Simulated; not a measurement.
# P4W2, PBE with spin-orbit coupling: a self-consistent calculation at fixed positions

Program: an electronic-structure code (development build), plane waves with its own PAW datasets. The cell is strained, with displaced atoms. It was generated, and needn't be a real material.

## Input

Lengths are in Å, energies in eV and positions fractional. Keys for the starting density, mixing and convergence are left out.

```yaml
crystal:
  lattice:
    - [-0.033866, 3.152797, 0.023363]
    - [4.243171, -1.621831, -0.132985]
    - [-0.416591, 1.534707, -6.388231]
  atoms:
    - { symbol: P, position: [0.150074, 0.295736, 0.986459] }
    - { symbol: P, position: [0.799972, 0.750669, 0.01492] }
    - { symbol: P, position: [0.507017, 0.758163, 0.595484] }
    - { symbol: P, position: [0.434762, 0.242415, 0.434721] }
    - { symbol: W, position: [0.714285, 0.330847, 0.750448] }
    - { symbol: W, position: [0.157584, 0.596994, 0.298874] }
kpoints:
  mp_grid: { grid: [6, 4, 3], shift: [0.5, 0.0, 0.0] }
magnetization:
  noncollinear: true
  spin_orbit: true
scf:
  occupations: { method: fermi_dirac }
hamiltonian:
  pseudopotentials: { kind: paw_fr }
  xc: pbe
basis:
  ecutwfc: 420
```

## Result

- Free energy: -23840.4532 eV per cell, -3973.4089 eV per atom (its zero depends on the PAW datasets)
- Energy extrapolated to zero smearing: -23840.4247 eV per cell
- Valence electrons: 48
- k-points at the start of the run: 36
- Spin: spinor wavefunctions, with every site's spin moment under 0.01 μB

Electrons near each atom are the smooth valence density's integral over a sphere (radii in Å: P 1.39, W 1.40). The spheres may overlap, only waves up to 11 Å⁻¹ are summed, and the values aren't ionic charges.

| Atom | Electrons |
|---|---|
| P 1 | 5.86 |
| P 2 | 5.05 |
| P 3 | 4.96 |
| P 4 | 5.20 |
| W 5 | 13.25 |
| W 6 | 13.01 |

Long-wave Fourier components of the smooth valence density, as its integral over the cell times exp(-iG·r), in electrons:

| h k l | d, Å | Re | Im |
|---|---|---|---|
| 0 0 1 | 6.408 | -2.56 | 1.18 |
| 0 1 0 | 4.225 | -13.5 | -2.97 |
| 0 1 -1 | 3.583 | -9.29 | -3.81 |
| 0 1 1 | 3.474 | 11.5 | 1.24 |
| 0 0 2 | 3.204 | -8.39 | 4.25 |
| 1 -1 0 | 2.899 | -8.70 | -1.24 |
| 1 -1 1 | 2.897 | 9.76 | 0.77 |
| 1 0 0 | 2.874 | 0.57 | 0.61 |
| 1 0 1 | 2.843 | -9.50 | -2.98 |
| 0 1 -2 | 2.596 | 6.26 | 5.19 |
| 0 1 2 | 2.512 | 6.92 | -0.84 |
| 1 0 -1 | 2.446 | 11.5 | 6.25 |
| 1 -1 -1 | 2.443 | -2.03 | -0.80 |
| 1 -1 2 | 2.440 | 10.4 | -0.55 |

This state isn't known to be the ground state.
